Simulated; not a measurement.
# ZrBi2F12, r2SCAN: a self-consistent calculation at fixed positions

Program: an electronic-structure code (development build), plane waves with its own PAW datasets. The cell is a known structure type with other elements put in, then strained and with its atoms displaced. It was generated, and needn't be a real material.

## Input

Lengths are in Å, energies in eV and positions fractional. Keys for the starting density, mixing and convergence are left out.

```yaml
crystal:
  lattice:
    - [5.164967, -0.049821, 0.005199]
    - [2.21216, 4.997776, -0.034385]
    - [0.134902, 2.265515, 8.50293]
  atoms:
    - { symbol: Zr, position: [0.49764, 0.490748, 0.501593] }
    - { symbol: Bi, position: [0.746068, 0.999711, 0.231153] }
    - { symbol: Bi, position: [0.226116, 0.998064, 0.763946] }
    - { symbol: F, position: [0.345059, 0.222341, 0.212619] }
    - { symbol: F, position: [0.667224, 0.77618, 0.774315] }
    - { symbol: F, position: [0.757362, 0.24649, 0.382273] }
    - { symbol: F, position: [0.228322, 0.747123, 0.630533] }
    - { symbol: F, position: [0.697428, 0.777167, 0.100813] }
    - { symbol: F, position: [0.338819, 0.189724, 0.871359] }
    - { symbol: F, position: [0.790651, 0.25363, 0.06701] }
    - { symbol: F, position: [0.236567, 0.698418, 0.939244] }
    - { symbol: F, position: [0.694451, 0.786103, 0.422777] }
    - { symbol: F, position: [0.313831, 0.214317, 0.599455] }
    - { symbol: F, position: [0.075516, 0.780242, 0.288012] }
    - { symbol: F, position: [0.856262, 0.224273, 0.709458] }
kpoints:
  mp_grid: { grid: [4, 4, 2], shift: [0.5, 0.5, 0.0] }
magnetization:
  spin_polarized: false
scf:
  occupations: { method: fermi_dirac }
  lower_state_search: "off"
hamiltonian:
  pseudopotentials: { kind: paw }
  xc: r2scan
basis:
  ecutwfc: 500
```

## Result

- Free energy: -38725.6754 eV per cell, -2581.7117 eV per atom (its zero depends on the PAW datasets)
- Energy extrapolated to zero smearing: -38725.5512 eV per cell
- Valence electrons: 126
- k-points at the start of the run: 16
- Spin: not polarised

Electrons near each atom are the smooth valence density's integral over a sphere (radii in Å: Zr 1.40, Bi 1.40, F 0.96). The spheres may overlap, only waves up to 11 Å⁻¹ are summed, and the values aren't ionic charges.

| Atom | Electrons |
|---|---|
| Zr 1 | 10.04 |
| Bi 2 | 14.77 |
| Bi 3 | 14.29 |
| F 4 | 6.75 |
| F 5 | 6.71 |
| F 6 | 6.82 |
| F 7 | 6.82 |
| F 8 | 6.75 |
| F 9 | 6.85 |
| F 10 | 6.80 |
| F 11 | 6.73 |
| F 12 | 6.86 |
| F 13 | 6.93 |
| F 14 | 7.06 |
| F 15 | 6.87 |

Long-wave Fourier components of the smooth valence density, as its integral over the cell times exp(-iG·r), in electrons:

| h k l | d, Å | Re | Im |
|---|---|---|---|
| 0 0 1 | 8.519 | -6.53 | 2.22 |
| 0 1 0 | 4.859 | 22.0 | -0.20 |
| 0 1 1 | 4.766 | 8.69 | 0.94 |
| 1 0 0 | 4.724 | -11.1 | 3.03 |
| 1 1 0 | 4.387 | 6.27 | 5.04 |
| 1 0 -1 | 4.297 | -23.8 | 0.65 |
| 0 0 2 | 4.260 | -18.7 | -2.75 |
| 1 1 1 | 4.150 | 18.4 | 1.30 |
| 1 0 1 | 3.984 | 33.2 | -1.90 |
| 0 1 -1 | 3.828 | 6.91 | 0.64 |
| 0 1 2 | 3.695 | -34.7 | 1.20 |
| 1 1 -1 | 3.691 | -33.6 | -1.99 |
| 1 0 -2 | 3.314 | -11.0 | 1.89 |
| 1 1 2 | 3.302 | 8.40 | -1.08 |

This state isn't known to be the ground state.
